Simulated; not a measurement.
# BeF6Pt, a composed functional: a self-consistent calculation at fixed positions

Program: an electronic-structure code (development build), plane waves with its own PAW datasets. The cell is a known structure type with other elements put in, at an estimated volume. It was generated, and needn't be a real material.

## Input

Lengths are in Å, energies in eV and positions fractional. Keys for the starting density, mixing and convergence are left out.

```yaml
crystal:
  lattice:
    - [4.924957, 0.0, 0.0]
    - [-2.462478, 4.265142, 0.0]
    - [-2.462478, 1.421714, 4.555335]
  atoms:
    - { symbol: Be, position: [0.5, 0.5, 0.5] }
    - { symbol: F, position: [0.242, 0.118, 0.751] }
    - { symbol: F, position: [0.882, 0.373, 0.751] }
    - { symbol: F, position: [0.627, 0.758, 0.751] }
    - { symbol: F, position: [0.758, 0.882, 0.249] }
    - { symbol: F, position: [0.118, 0.627, 0.249] }
    - { symbol: F, position: [0.373, 0.242, 0.249] }
    - { symbol: Pt, position: [0.0, 0.0, 0.0] }
kpoints:
  mp_grid: { grid: [5, 5, 4], shift: [0.5, 0.5, 0.5] }
magnetization:
  spin_polarized: false
scf:
  occupations: { method: gaussian, width: 0.0176 }
  lower_state_search: "off"
hamiltonian:
  pseudopotentials: { kind: paw }
  xc: { exchange: rpbe, correlation: vwn5 }
basis:
  ecutwfc: 420
```

## Result

- Free energy: -17642.7906 eV per cell, -2205.3488 eV per atom (its zero depends on the PAW datasets)
- Energy extrapolated to zero smearing: -17642.7906 eV per cell
- Valence electrons: 62
- k-points at the start of the run: 50
- Spin: not polarised

Electrons near each atom are the smooth valence density's integral over a sphere (radii in Å: Be 1.31, F 0.96, Pt 1.40). The spheres may overlap, only waves up to 11 Å⁻¹ are summed, and the values aren't ionic charges.

| Atom | Electrons |
|---|---|
| Be 1 | 1.67 |
| F 2 | 6.78 |
| F 3 | 6.78 |
| F 4 | 6.78 |
| F 5 | 6.78 |
| F 6 | 6.78 |
| F 7 | 6.78 |
| Pt 8 | 17.90 |

Long-wave Fourier components of the smooth valence density, as its integral over the cell times exp(-iG·r), in electrons:

| h k l | d, Å | Re | Im |
|---|---|---|---|
| 0 0 1 | 4.555 | 13.2 | 0.00 |
| 0 1 0 | 4.072 | 13.5 | 0.00 |
| 1 0 0 | 4.072 | 13.5 | 0.00 |
| 1 -1 -1 | 4.072 | 13.5 | 0.00 |
| 0 1 1 | 3.618 | 17.2 | 0.00 |
| 1 0 -1 | 3.618 | 17.2 | 0.00 |
| 1 -1 0 | 3.618 | 17.2 | 0.00 |
| 0 1 -1 | 2.667 | 5.59 | 0.00 |
| 1 0 1 | 2.667 | 5.59 | 0.00 |
| 1 -1 -2 | 2.667 | 5.59 | 0.00 |
| 1 1 0 | 2.462 | -4.90 | 0.00 |
| 1 -2 -1 | 2.462 | -4.90 | 0.00 |
| 2 -1 -1 | 2.462 | -4.90 | 0.00 |
| 0 1 2 | 2.301 | 7.17 | 0.00 |

This state isn't known to be the ground state.
